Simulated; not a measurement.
# S7CuFeCr4, a composed functional: a self-consistent calculation at fixed positions

Program: an electronic-structure code (development build), plane waves with its own PAW datasets. The cell is a crystal's, with a point defect. It was generated, and needn't be a real material.

## Input

Lengths are in Å, energies in eV and positions fractional. Keys for the starting density, mixing and convergence are left out.

```yaml
crystal:
  lattice:
    - [-0.001272, 5.188582, 5.043555]
    - [5.10751, -0.008911, 5.051195]
    - [4.962248, 5.050959, 0.136351]
  atoms:
    - { symbol: S, position: [0.153853, 0.611644, 0.6231] }
    - { symbol: S, position: [0.622556, 0.596035, 0.178794] }
    - { symbol: S, position: [0.606738, 0.162462, 0.625869] }
    - { symbol: S, position: [0.149272, 0.135771, 0.112066] }
    - { symbol: S, position: [0.605566, 0.12818, 0.123507] }
    - { symbol: S, position: [0.137955, 0.123447, 0.591992] }
    - { symbol: S, position: [0.142672, 0.58667, 0.129624] }
    - { symbol: Cu, position: [0.748891, 0.753113, 0.753445] }
    - { symbol: Fe, position: [0.983192, 0.013631, 0.992496] }
    - { symbol: Cr, position: [0.380881, 0.369835, 0.381377] }
    - { symbol: Cr, position: [0.877002, 0.384671, 0.376092] }
    - { symbol: Cr, position: [0.3715, 0.368613, 0.8832] }
    - { symbol: Cr, position: [0.366111, 0.888149, 0.380095] }
kpoints:
  mp_grid: { grid: [3, 3, 3], shift: [0.5, 0.5, 0.5] }
magnetization:
  spin_polarized: false
scf:
  occupations: { method: fermi_dirac }
  lower_state_search: "off"
hamiltonian:
  pseudopotentials: { kind: paw }
  xc: { exchange: b88, correlation: lda }
basis:
  ecutwfc: 420
```

## Result

- Free energy: -31276.6480 eV per cell, -2405.8960 eV per atom (its zero depends on the PAW datasets)
- Energy extrapolated to zero smearing: -31276.2535 eV per cell
- Valence electrons: 133
- k-points at the start of the run: 14
- Spin: not polarised

Electrons near each atom are the smooth valence density's integral over a sphere (radii in Å: S 1.32, Cu 1.40, Fe 1.40, Cr 1.40). The spheres may overlap, only waves up to 11 Å⁻¹ are summed, and the values aren't ionic charges.

| Atom | Electrons |
|---|---|
| S 1 | 5.40 |
| S 2 | 5.45 |
| S 3 | 5.44 |
| S 4 | 5.39 |
| S 5 | 5.49 |
| S 6 | 5.52 |
| S 7 | 5.44 |
| Cu 8 | 18.30 |
| Fe 9 | 15.58 |
| Cr 10 | 13.33 |
| Cr 11 | 13.28 |
| Cr 12 | 13.49 |
| Cr 13 | 13.32 |

Long-wave Fourier components of the smooth valence density, as its integral over the cell times exp(-iG·r), in electrons:

| h k l | d, Å | Re | Im |
|---|---|---|---|
| 0 1 0 | 5.887 | -1.19 | -8.34 |
| 1 1 1 | 5.875 | -9.28 | 1.00 |
| 1 0 0 | 5.872 | -2.00 | -4.92 |
| 0 0 1 | 5.664 | -1.18 | -3.89 |
| 1 0 1 | 5.121 | -2.61 | 6.72 |
| 0 1 1 | 5.032 | -3.38 | 4.47 |
| 1 1 0 | 4.976 | -5.43 | 5.18 |
| 1 -1 0 | 3.643 | 25.0 | -0.83 |
| 2 1 1 | 3.616 | 31.9 | 4.68 |
| 1 2 1 | 3.591 | 31.9 | 1.36 |
| 1 1 2 | 3.538 | 31.7 | 0.63 |
| 0 1 -1 | 3.523 | 25.0 | -3.38 |
| 1 0 -1 | 3.488 | 24.6 | 0.82 |
| 2 0 1 | 3.115 | 21.4 | -26.7 |

This state isn't known to be the ground state.
